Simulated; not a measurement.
# LuKS2, r2SCAN: a self-consistent calculation at fixed positions

Program: an electronic-structure code (development build), plane waves with its own PAW datasets. The cell matches entry 2105802 of the Crystallography Open Database, at 1.008 times its volume per atom.

## Input

Lengths are in Å, energies in eV and positions fractional. Keys for the starting density, mixing and convergence are left out.

```yaml
crystal:
  lattice:
    - [3.95945, 0.0, 0.0]
    - [-1.979725, 3.42899, 0.0]
    - [-1.979725, 1.142997, 7.309622]
  atoms:
    - { symbol: Lu, position: [0.5, 0.5, 0.5] }
    - { symbol: K, position: [0.0, 0.0, 0.0] }
    - { symbol: S, position: [0.23369, 0.76631, 0.70107] }
    - { symbol: S, position: [0.76631, 0.23369, 0.29893] }
kpoints:
  mp_grid: { grid: [5, 5, 3], shift: [0.0, 0.0, 0.5] }
magnetization:
  spin_polarized: false
scf:
  occupations: { method: fermi_dirac, width: 0.0136 }
  lower_state_search: "off"
hamiltonian:
  pseudopotentials: { kind: paw }
  xc: r2scan
basis:
  ecutwfc: 500
```

## Result

- Free energy: -18106.3766 eV per cell, -4526.5941 eV per atom (its zero depends on the PAW datasets)
- Energy extrapolated to zero smearing: -18106.3766 eV per cell
- Valence electrons: 46
- k-points at the start of the run: 24
- Spin: not polarised

Electrons near each atom are the smooth valence density's integral over a sphere (radii in Å: Lu 1.40, K 1.40, S 1.32). The spheres may overlap, only waves up to 11 Å⁻¹ are summed, and the values aren't ionic charges.

| Atom | Electrons |
|---|---|
| Lu 1 | 22.79 |
| K 2 | 7.87 |
| S 3 | 5.44 |
| S 4 | 5.44 |

Long-wave Fourier components of the smooth valence density, as its integral over the cell times exp(-iG·r), in electrons:

| h k l | d, Å | Re | Im |
|---|---|---|---|
| 0 0 1 | 7.310 | -18.3 | 0.00 |
| 0 0 2 | 3.655 | 18.9 | 0.00 |
| 0 1 0 | 3.388 | -12.0 | 0.00 |
| 1 0 0 | 3.388 | -12.0 | 0.00 |
| 1 -1 -1 | 3.388 | -12.0 | 0.00 |
| 0 1 1 | 3.273 | 17.3 | 0.00 |
| 1 0 -1 | 3.273 | 17.3 | 0.00 |
| 1 -1 0 | 3.273 | 17.3 | 0.00 |
| 1 0 1 | 2.907 | 26.5 | 0.00 |
| 0 1 -1 | 2.907 | 26.5 | 0.00 |
| 1 -1 -2 | 2.907 | 26.5 | 0.00 |
| 0 1 2 | 2.701 | -9.39 | 0.00 |
| 1 0 -2 | 2.701 | -9.39 | 0.00 |
| 1 -1 1 | 2.701 | -9.39 | 0.00 |

This state isn't known to be the ground state.
